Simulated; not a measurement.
# O4Cu2Ba4Pr3, a composed functional: a self-consistent calculation at fixed positions

Program: an electronic-structure code (development build), plane waves with its own PAW datasets. The system is an isolated atom, molecule or cluster in a periodic box.

## Input

Lengths are in Å, energies in eV and positions fractional. Keys for the starting density, mixing and convergence are left out.

```yaml
crystal:
  lattice:
    - [16.531693, 0.0, 0.0]
    - [0.0, 16.531693, 0.0]
    - [0.0, 0.0, 16.531693]
  atoms:
    - { symbol: O, position: [0.5, 0.5, 0.5] }
    - { symbol: Cu, position: [0.5, 0.5, 0.606928174] }
    - { symbol: Ba, position: [0.611483829, 0.613372945, 0.479777657] }
    - { symbol: Ba, position: [0.388516171, 0.613372945, 0.479777657] }
    - { symbol: Ba, position: [0.611483829, 0.386627055, 0.479777657] }
    - { symbol: Ba, position: [0.388516171, 0.386627055, 0.479777657] }
    - { symbol: Pr, position: [0.611483829, 0.386627055, 0.268761906] }
    - { symbol: O, position: [0.611483829, 0.5, 0.354047439] }
    - { symbol: O, position: [0.5, 0.386627055, 0.354926671] }
    - { symbol: Pr, position: [0.611483829, 0.613372945, 0.268761906] }
    - { symbol: O, position: [0.5, 0.613372945, 0.354926671] }
    - { symbol: Pr, position: [0.388516171, 0.613372945, 0.268761906] }
    - { symbol: Cu, position: [0.5, 0.5, 0.371226285] }
kpoints:
  mp_grid: { grid: [1, 1, 1], shift: [0.0, 0.0, 0.0] }
magnetization:
  spin_polarized: false
scf:
  occupations: { method: fermi_dirac }
  lower_state_search: "off"
hamiltonian:
  pseudopotentials: { kind: paw }
  xc: { exchange: { rpw86: 0.84, b88: 0.16 }, correlation: pbe }
basis:
  ecutwfc: 420
```

## Result

- Free energy: -60550.8846 eV per cell, -4657.7604 eV per atom (its zero depends on the PAW datasets)
- Energy extrapolated to zero smearing: -60549.7904 eV per cell
- Valence electrons: 141
- k-points at the start of the run: 1
- Spin: not polarised

Electrons near each atom are the smooth valence density's integral over a sphere (radii in Å: O 0.95, Cu 1.40, Ba 1.40, Pr 1.40). The spheres may overlap, only waves up to 11 Å⁻¹ are summed, and the values aren't ionic charges.

| Atom | Electrons |
|---|---|
| O 1 | 5.73 |
| Cu 2 | 18.73 |
| Ba 3 | 7.37 |
| Ba 4 | 7.39 |
| Ba 5 | 7.37 |
| Ba 6 | 7.34 |
| Pr 7 | 10.45 |
| O 8 | 5.70 |
| O 9 | 5.61 |
| Pr 10 | 10.47 |
| O 11 | 5.69 |
| Pr 12 | 10.43 |
| Cu 13 | 19.48 |

Long-wave Fourier components of the smooth valence density, as its integral over the cell times exp(-iG·r), in electrons:

| h k l | d, Å | Re | Im |
|---|---|---|---|
| 0 0 1 | 16.532 | -86.8 | -58.2 |
| 0 1 0 | 16.532 | -116 | 8.25 |
| 1 0 0 | 16.532 | -118 | 11.9 |
| 0 1 1 | 11.690 | 81.0 | 43.4 |
| 0 1 -1 | 11.690 | 65.3 | -45.4 |
| 1 0 1 | 11.690 | 85.1 | 42.5 |
| 1 0 -1 | 11.690 | 63.5 | -49.2 |
| 1 1 0 | 11.690 | 104 | -15.8 |
| 1 -1 0 | 11.690 | 93.9 | -3.65 |
| 1 1 1 | 9.545 | -78.8 | -36.4 |
| 1 1 -1 | 9.545 | -49.9 | 43.6 |
| 1 -1 1 | 9.545 | -65.9 | -27.9 |
| 1 -1 -1 | 9.545 | -60.2 | 32.5 |
| 0 0 2 | 8.266 | 3.60 | 34.4 |

This state isn't known to be the ground state.
